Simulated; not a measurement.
# Cs2Ni2Cl6, PBE with spin-orbit coupling: a self-consistent calculation at fixed positions

Program: an electronic-structure code (development build), plane waves with its own PAW datasets. The cell matches entry 2007344 of the Crystallography Open Database, at 1.008 times its volume per atom.

## Input

Lengths are in Å, energies in eV and positions fractional. Keys for the starting density, mixing and convergence are left out.

```yaml
crystal:
  lattice:
    - [7.18919, 0.0, 0.0]
    - [-3.594595, 6.226023, 0.0]
    - [0.0, 0.0, 5.959077]
  atoms:
    - { symbol: Cs, position: [0.3333, 0.6667, 0.75] }
    - { symbol: Cs, position: [0.6666, 0.3333, 0.25] }
    - { symbol: Ni, position: [0.0, 0.0, 0.0] }
    - { symbol: Ni, position: [0.0, 0.0, 0.5] }
    - { symbol: Cl, position: [0.15346, 0.30692, 0.25] }
    - { symbol: Cl, position: [0.84654, 0.15346, 0.75] }
    - { symbol: Cl, position: [0.69308, 0.84654, 0.25] }
    - { symbol: Cl, position: [0.84654, 0.69308, 0.75] }
    - { symbol: Cl, position: [0.15346, 0.84654, 0.25] }
    - { symbol: Cl, position: [0.30692, 0.15346, 0.75] }
kpoints:
  mp_grid: { grid: [3, 3, 3], shift: [0.0, 0.0, 0.0] }
magnetization:
  noncollinear: true
  spin_orbit: true
scf:
  occupations: { method: cold, width: 0.0752 }
hamiltonian:
  pseudopotentials: { kind: paw_fr }
  xc: pbe
basis:
  ecutwfc: 420
```

## Result

- Free energy: -29517.9140 eV per cell, -2951.7914 eV per atom (its zero depends on the PAW datasets)
- Energy extrapolated to zero smearing: -29517.9130 eV per cell
- Valence electrons: 96
- k-points at the start of the run: 8
- Spin: spinor wavefunctions, with every site's spin moment under 0.01 μB

Electrons near each atom are the smooth valence density's integral over a sphere (radii in Å: Cs 1.40, Ni 1.38, Cl 1.28). The spheres may overlap, only waves up to 11 Å⁻¹ are summed, and the values aren't ionic charges.

| Atom | Electrons |
|---|---|
| Cs 1 | 6.71 |
| Cs 2 | 6.71 |
| Ni 3 | 17.38 |
| Ni 4 | 17.38 |
| Cl 5 | 6.22 |
| Cl 6 | 6.22 |
| Cl 7 | 6.22 |
| Cl 8 | 6.22 |
| Cl 9 | 6.22 |
| Cl 10 | 6.22 |

Long-wave Fourier components of the smooth valence density, as its integral over the cell times exp(-iG·r), in electrons:

| h k l | d, Å | Re | Im |
|---|---|---|---|
| 0 1 0 | 6.226 | 36.0 | 0.00 |
| 1 0 0 | 6.226 | 36.0 | 0.00 |
| 1 -1 0 | 6.226 | 36.0 | 0.00 |
| 0 1 1 | 4.305 | -1.66 | 0.00 |
| 0 1 -1 | 4.305 | 1.66 | 0.00 |
| 1 0 1 | 4.305 | 1.66 | 0.00 |
| 1 0 -1 | 4.305 | -1.66 | 0.00 |
| 1 -1 1 | 4.305 | -1.66 | 0.00 |
| 1 -1 -1 | 4.305 | 1.66 | 0.00 |
| 1 1 0 | 3.595 | 28.9 | 0.00 |
| 1 -2 0 | 3.595 | 28.9 | 0.00 |
| 2 -1 0 | 3.595 | 28.9 | 0.01 |
| 0 2 0 | 3.113 | 13.5 | 0.00 |
| 2 0 0 | 3.113 | 13.5 | 0.00 |

A later search on this cell and these settings reached a state 146 meV per atom lower, so the state above isn't the ground state.
